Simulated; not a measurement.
# P4Ge2Si2, a composed functional: a self-consistent calculation at fixed positions

Program: an electronic-structure code (development build), plane waves with its own PAW datasets. The cell is a known structure type with other elements put in, at an estimated volume. It was generated, and needn't be a real material.

## Input

Lengths are in Å, energies in eV and positions fractional. Keys for the starting density, mixing and convergence are left out.

```yaml
crystal:
  lattice:
    - [0.0, 5.689576, 0.0]
    - [5.689576, 0.0, 0.0]
    - [2.844788, 2.844788, -5.019775]
  atoms:
    - { symbol: P, position: [0.375, 0.395, 0.75] }
    - { symbol: P, position: [0.605, 0.125, 0.25] }
    - { symbol: P, position: [0.875, 0.855, 0.75] }
    - { symbol: P, position: [0.145, 0.625, 0.25] }
    - { symbol: Ge, position: [0.5, 0.5, 0.0] }
    - { symbol: Ge, position: [0.25, 0.75, 0.5] }
    - { symbol: Si, position: [0.0, 0.0, 0.0] }
    - { symbol: Si, position: [0.75, 0.25, 0.5] }
kpoints:
  mp_grid: { grid: [2, 2, 2], shift: [0, 0, 0] }
magnetization:
  spin_polarized: false
scf:
  occupations: { method: fermi_dirac }
hamiltonian:
  pseudopotentials: { kind: paw }
  xc:
    exchange: pbe
    correlation: pbe
    exx: [{ coeff: 0.38, omega: 0.471 }, { coeff: 0.034 }]
basis:
  ecutwfc: 420
```

## Result

The hybrid ran on the mesh above. Its free energy and density were then corrected to a 4×4×4 mesh, by adding the change that a PBE run showed between the two meshes.

- Free energy: -12888.0277 eV per cell, -1611.0035 eV per atom (its zero depends on the PAW datasets)
- Valence electrons: 56
- k-points at the start of the run: 4
- Spin: not polarised

Electrons near each atom are the smooth valence density's integral over a sphere (radii in Å: P 1.39, Ge 1.40, Si 1.40). The spheres may overlap, only waves up to 11 Å⁻¹ are summed, and the values aren't ionic charges.

| Atom | Electrons |
|---|---|
| P 1 | 4.67 |
| P 2 | 4.67 |
| P 3 | 4.67 |
| P 4 | 4.67 |
| Ge 5 | 13.28 |
| Ge 6 | 13.28 |
| Si 7 | 3.21 |
| Si 8 | 3.21 |

Long-wave Fourier components of the smooth valence density, as its integral over the cell times exp(-iG·r), in electrons:

| h k l | d, Å | Re | Im |
|---|---|---|---|
| 0 1 0 | 4.950 | -10.0 | 10.0 |
| 0 1 1 | 4.950 | -10.0 | -10.0 |
| 1 0 0 | 4.950 | -10.0 | -10.0 |
| 1 0 1 | 4.950 | -10.0 | 10.0 |
| 1 1 0 | 3.139 | 22.0 | 7.67 |
| 1 1 2 | 3.139 | 22.0 | -7.67 |
| 1 -1 1 | 3.139 | 22.0 | 7.67 |
| 1 -1 -1 | 3.139 | 22.0 | -7.67 |
| 0 1 2 | 2.885 | -8.25 | 8.25 |
| 0 1 -1 | 2.885 | -8.25 | -8.25 |
| 1 0 2 | 2.885 | -8.25 | -8.25 |
| 1 0 -1 | 2.885 | -8.25 | 8.25 |
| 0 2 1 | 2.845 | 14.3 | 0.00 |
| 2 0 1 | 2.845 | 14.3 | 0.00 |

This state isn't known to be the ground state.
